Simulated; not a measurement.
# Ru3Na, r2SCAN with spin-orbit coupling: a self-consistent calculation at fixed positions

Program: an electronic-structure code (development build), plane waves with its own PAW datasets. The cell is a known structure type with other elements put in, then strained and with its atoms displaced. It was generated, and needn't be a real material.

## Input

Lengths are in Å, energies in eV and positions fractional. Keys for the starting density, mixing and convergence are left out.

```yaml
crystal:
  lattice:
    - [4.011977, -0.042442, -0.037058]
    - [-0.042442, 3.879087, 0.039252]
    - [-0.037058, 0.039252, 3.899101]
  atoms:
    - { symbol: Ru, position: [0.979117, 0.471348, 0.514305], spin: 2, spin_axis: [0.9999, -0.01058, -0.00924] }
    - { symbol: Ru, position: [0.401856, 0.064737, 0.519894], spin: 2, spin_axis: [0.9999, -0.01058, -0.00924] }
    - { symbol: Ru, position: [0.495902, 0.445603, 0.051855], spin: 2, spin_axis: [0.9999, -0.01058, -0.00924] }
    - { symbol: Na, position: [0.024868, 0.961067, 0.035213] }
kpoints:
  mp_grid: { grid: [5, 5, 5], shift: [0.0, 0.0, 0.0] }
magnetization:
  noncollinear: true
  spin_orbit: true
scf:
  occupations: { method: fermi_dirac, width: 0.0125 }
hamiltonian:
  pseudopotentials: { kind: paw_fr }
  xc: r2scan
basis:
  ecutwfc: 500
```

## Result

- Free energy: -19136.9469 eV per cell, -4784.2367 eV per atom (its zero depends on the PAW datasets)
- Energy extrapolated to zero smearing: -19136.9458 eV per cell
- Valence electrons: 57
- k-points at the start of the run: 125
- Spin: spinor wavefunctions
- Total spin moment of the cell: about (1.7, 0.0, 0.0) μB

Electrons near each atom are the smooth valence density's integral over a sphere (radii in Å: Ru 1.40, Na 1.40). The spheres may overlap, only waves up to 11 Å⁻¹ are summed, and the values aren't ionic charges. The spin moments are the program's own, under a smooth weight round each atom that overlaps its neighbours', so an atom can show some of a neighbour's spin and they needn't add up to the total.

| Atom | Electrons | Spin moment (x, y, z), μB |
|---|---|---|
| Ru 1 | 15.23 | 0.51, 0.00, 0.00 |
| Ru 2 | 15.37 | 0.44, -0.01, -0.01 |
| Ru 3 | 15.23 | 0.51, -0.01, -0.01 |
| Na 4 | 9.02 | 0.02, 0.00, 0.00 |

Long-wave Fourier components of the smooth valence density, as its integral over the cell times exp(-iG·r), in electrons:

| h k l | d, Å | Re | Im |
|---|---|---|---|
| 1 0 0 | 4.011 | -2.41 | -6.80 |
| 0 0 1 | 3.898 | -4.96 | -2.88 |
| 0 1 0 | 3.878 | -4.64 | -8.89 |
| 1 0 -1 | 2.821 | -4.23 | 1.47 |
| 1 -1 0 | 2.818 | 0.79 | -12.7 |
| 0 1 1 | 2.777 | -1.25 | 5.40 |
| 1 0 1 | 2.770 | -3.61 | 4.19 |
| 1 1 0 | 2.759 | -2.44 | -0.73 |
| 0 1 -1 | 2.722 | -1.14 | 2.24 |
| 1 -1 -1 | 2.314 | 23.0 | 5.84 |
| 1 -1 1 | 2.255 | 21.3 | -3.04 |
| 1 1 1 | 2.253 | 26.2 | 1.71 |
| 1 1 -1 | 2.250 | 23.6 | 11.2 |
| 2 0 0 | 2.005 | 18.4 | 5.62 |

This state isn't known to be the ground state.
